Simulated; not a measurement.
# Ho3Ag3Si3, PBE +U: a self-consistent calculation at fixed positions

Program: an electronic-structure code (development build), plane waves with its own PAW datasets. The cell is a known structure type with other elements put in, then strained and with its atoms displaced. It was generated, and needn't be a real material.

## Input

Lengths are in Å, energies in eV and positions fractional. Keys for the starting density, mixing and convergence are left out.

```yaml
crystal:
  lattice:
    - [3.697145, 6.396582, -0.046197]
    - [-3.867951, 6.495197, -0.153467]
    - [0.057941, -0.062265, 4.05318]
  atoms:
    - { symbol: Ho, position: [0.592713, 0.382489, 0.498439], spin: 4.0 }
    - { symbol: Ho, position: [0.345708, 0.044018, 0.475925], spin: 4.0 }
    - { symbol: Ho, position: [0.018885, 0.58994, 0.442417], spin: 4.0 }
    - { symbol: Ag, position: [0.337693, 0.342594, 0.029388] }
    - { symbol: Ag, position: [0.682846, 0.677683, 0.972315] }
    - { symbol: Ag, position: [0.997559, 0.980215, 0.507571] }
    - { symbol: Si, position: [0.241844, 0.768464, 0.962876] }
    - { symbol: Si, position: [0.744899, 0.99946, 0.002804] }
    - { symbol: Si, position: [0.020649, 0.23214, 0.929378] }
kpoints:
  mp_grid: { grid: [3, 3, 5], shift: [0.0, 0.5, 0.0] }
magnetization:
  spin_polarized: true
scf:
  occupations: { method: fermi_dirac }
hamiltonian:
  pseudopotentials: { kind: paw }
  xc: pbe
  hubbard:
    projectors: all-electron-ortho-atomic
    sites: [{ species: Ho, l: f, u_eff: 4.48 }]
basis:
  ecutwfc: 420
```

## Result

- Free energy: -58636.8772 eV per cell, -6515.2086 eV per atom (its zero depends on the PAW datasets)
- Energy extrapolated to zero smearing: -58636.7447 eV per cell
- Valence electrons: 132
- k-points at the start of the run: 23
- Spin: collinear
- Total spin moment of the cell: about 11.4 μB

Electrons near each atom are the smooth valence density's integral over a sphere (radii in Å: Ho 1.40, Ag 1.40, Si 1.40). The spheres may overlap, only waves up to 11 Å⁻¹ are summed, and the values aren't ionic charges. The spin moments are the program's own, from other spheres that don't overlap.

| Atom | Electrons | Spin moment, μB |
|---|---|---|
| Ho 1 | 18.81 | 3.62 |
| Ho 2 | 18.80 | 3.87 |
| Ho 3 | 18.81 | 3.78 |
| Ag 4 | 18.28 | 0.00 |
| Ag 5 | 18.08 | 0.00 |
| Ag 6 | 18.32 | 0.00 |
| Si 7 | 3.08 | -0.01 |
| Si 8 | 3.08 | -0.01 |
| Si 9 | 3.15 | -0.01 |

Long-wave Fourier components of the smooth valence density, as the integral over the cell of the density times exp(-iG·r), in electrons:

| h k l | d, Å | Re | Im |
|---|---|---|---|
| 0 1 0 | 6.595 | -7.77 | -4.46 |
| 1 0 0 | 6.449 | -3.34 | -6.41 |
| 1 1 0 | 6.442 | -8.75 | 7.30 |
| 0 0 1 | 4.051 | -26.3 | -6.39 |
| 1 -1 0 | 3.780 | 27.1 | -34.5 |
| 1 2 0 | 3.776 | 22.1 | -31.2 |
| 2 1 0 | 3.694 | 14.3 | 25.5 |
| 0 1 -1 | 3.514 | -14.9 | 2.40 |
| 1 1 -1 | 3.477 | -26.3 | -7.93 |
| 1 0 1 | 3.443 | -24.5 | 3.91 |
| 1 0 -1 | 3.417 | -12.0 | 8.09 |
| 0 1 1 | 3.392 | -18.6 | 9.17 |
| 1 1 1 | 3.383 | -12.8 | 4.27 |
| 0 2 0 | 3.298 | 17.5 | -1.09 |

This state isn't known to be the ground state. An open f shell has many self-consistent states, and a run often ends in a higher one.
